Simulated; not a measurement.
# Cu6S4K2, PBE: a self-consistent calculation at fixed positions

Program: an electronic-structure code (development build), plane waves with its own PAW datasets. The cell is strained, with displaced atoms. It was generated, and needn't be a real material.

## Input

Lengths are in Å, energies in eV and positions fractional. Keys for the starting density, mixing and convergence are left out.

```yaml
crystal:
  lattice:
    - [0.027882, 3.83782, -0.007626]
    - [7.263536, -1.866718, 0.041931]
    - [3.175684, 0.037554, -7.373099]
  atoms:
    - { symbol: Cu, position: [0.063669, 0.115264, 0.596581] }
    - { symbol: Cu, position: [0.933951, 0.877636, 0.41283] }
    - { symbol: S, position: [0.202218, 0.393106, 0.315849] }
    - { symbol: S, position: [0.803056, 0.608555, 0.680517] }
    - { symbol: Cu, position: [0.693848, 0.38278, 0.566913] }
    - { symbol: Cu, position: [0.309061, 0.619748, 0.425751] }
    - { symbol: K, position: [0.136778, 0.267228, 0.955597] }
    - { symbol: K, position: [0.864503, 0.733587, 0.04482] }
    - { symbol: Cu, position: [0.581167, 0.191536, 0.358088] }
    - { symbol: Cu, position: [0.409786, 0.811397, 0.636902] }
    - { symbol: S, position: [0.535013, 0.044709, 0.753861] }
    - { symbol: S, position: [0.477749, 0.959298, 0.239446] }
kpoints:
  mp_grid: { grid: [5, 3, 3], shift: [0.5, 0.0, 0.0] }
magnetization:
  spin_polarized: false
scf:
  occupations: { method: fermi_dirac }
  lower_state_search: "off"
hamiltonian:
  pseudopotentials: { kind: paw }
  xc: pbe
basis:
  ecutwfc: 420
```

## Result

- Free energy: -46440.1698 eV per cell, -3870.0141 eV per atom (its zero depends on the PAW datasets)
- Energy extrapolated to zero smearing: -46440.1688 eV per cell
- Valence electrons: 156
- k-points at the start of the run: 23
- Spin: not polarised

Electrons near each atom are the smooth valence density's integral over a sphere (radii in Å: Cu 1.40, S 1.32, K 1.40). The spheres may overlap, only waves up to 11 Å⁻¹ are summed, and the values aren't ionic charges.

| Atom | Electrons |
|---|---|
| Cu 1 | 18.94 |
| Cu 2 | 18.92 |
| S 3 | 5.52 |
| S 4 | 5.52 |
| Cu 5 | 18.86 |
| Cu 6 | 18.87 |
| K 7 | 7.86 |
| K 8 | 7.86 |
| Cu 9 | 18.82 |
| Cu 10 | 18.84 |
| S 11 | 5.56 |
| S 12 | 5.51 |

Long-wave Fourier components of the smooth valence density, as the integral over the cell of the density times exp(-iG·r), in electrons:

| h k l | d, Å | Re | Im |
|---|---|---|---|
| 0 0 1 | 7.390 | -74.6 | -0.29 |
| 0 1 0 | 6.699 | 13.4 | 0.59 |
| 0 1 1 | 6.348 | -5.20 | 0.35 |
| 0 1 -1 | 4.211 | -3.75 | -2.51 |
| 0 1 2 | 3.954 | -9.13 | -0.33 |
| 1 0 0 | 3.701 | -6.28 | -0.24 |
| 0 0 2 | 3.695 | 25.2 | -0.46 |
| 1 -1 0 | 3.678 | -3.47 | -1.21 |
| 0 2 1 | 3.630 | -4.95 | 0.18 |
| 1 0 1 | 3.468 | 11.0 | 1.65 |
| 1 -1 -1 | 3.437 | 11.7 | 0.62 |
| 0 2 0 | 3.349 | -21.3 | 0.38 |
| 0 2 2 | 3.174 | 2.73 | 1.38 |
| 1 0 -1 | 3.170 | 6.20 | -1.91 |

This state isn't known to be the ground state.
